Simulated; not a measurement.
# Lu2Hg2, r2SCAN: a self-consistent calculation at fixed positions

Program: an electronic-structure code (development build), plane waves with its own PAW datasets. The cell is a crystal's, with a point defect. It was generated, and needn't be a real material.

## Input

Lengths are in Å, energies in eV and positions fractional. Keys for the starting density, mixing and convergence are left out.

```yaml
crystal:
  lattice:
    - [3.490257, 0.072796, -3.780212]
    - [0.022193, 3.630358, -0.050603]
    - [3.460565, -0.02841, 3.75052]
  atoms:
    - { symbol: Lu, position: [0.00194, 0.017332, 0.944612] }
    - { symbol: Hg, position: [0.446394, 0.013096, 0.478016] }
    - { symbol: Hg, position: [0.016172, 0.444261, 0.449987] }
    - { symbol: Lu, position: [0.484895, 0.514646, 0.999001] }
kpoints:
  mp_grid: { grid: [4, 5, 4], shift: [0.5, 0.5, 0.0] }
magnetization:
  spin_polarized: false
scf:
  occupations: { method: fermi_dirac }
  lower_state_search: "off"
hamiltonian:
  pseudopotentials: { kind: paw }
  xc: r2scan
basis:
  ecutwfc: 500
```

## Result

- Free energy: -57143.5134 eV per cell, -14285.8784 eV per atom (its zero depends on the PAW datasets)
- Energy extrapolated to zero smearing: -57143.4755 eV per cell
- Valence electrons: 90
- k-points at the start of the run: 40
- Spin: not polarised

Electrons near each atom are the smooth valence density's integral over a sphere (radii in Å: Lu 1.40, Hg 1.40). The spheres may overlap, only waves up to 11 Å⁻¹ are summed, and the values aren't ionic charges.

| Atom | Electrons |
|---|---|
| Lu 1 | 22.91 |
| Hg 2 | 18.72 |
| Hg 3 | 18.72 |
| Lu 4 | 22.90 |

Long-wave Fourier components of the smooth valence density, as its integral over the cell times exp(-iG·r), in electrons:

| h k l | d, Å | Re | Im |
|---|---|---|---|
| 1 0 0 | 5.127 | 0.95 | -9.56 |
| 0 0 1 | 5.087 | 8.99 | -0.06 |
| 1 0 -1 | 3.764 | -0.21 | 0.26 |
| 0 1 0 | 3.629 | 0.80 | -6.45 |
| 1 0 1 | 3.475 | -2.15 | 7.60 |
| 1 1 0 | 3.002 | 9.71 | -8.29 |
| 0 1 -1 | 2.967 | -1.37 | -2.67 |
| 0 1 1 | 2.941 | -3.02 | 12.3 |
| 1 -1 0 | 2.924 | 11.0 | 5.13 |
| 1 1 -1 | 2.649 | 52.1 | -6.63 |
| 1 -1 -1 | 2.578 | 48.5 | -5.58 |
| 2 0 0 | 2.564 | 49.6 | 7.08 |
| 0 0 2 | 2.543 | 46.1 | 19.2 |
| 1 1 1 | 2.526 | 49.0 | 13.3 |

This state isn't known to be the ground state.
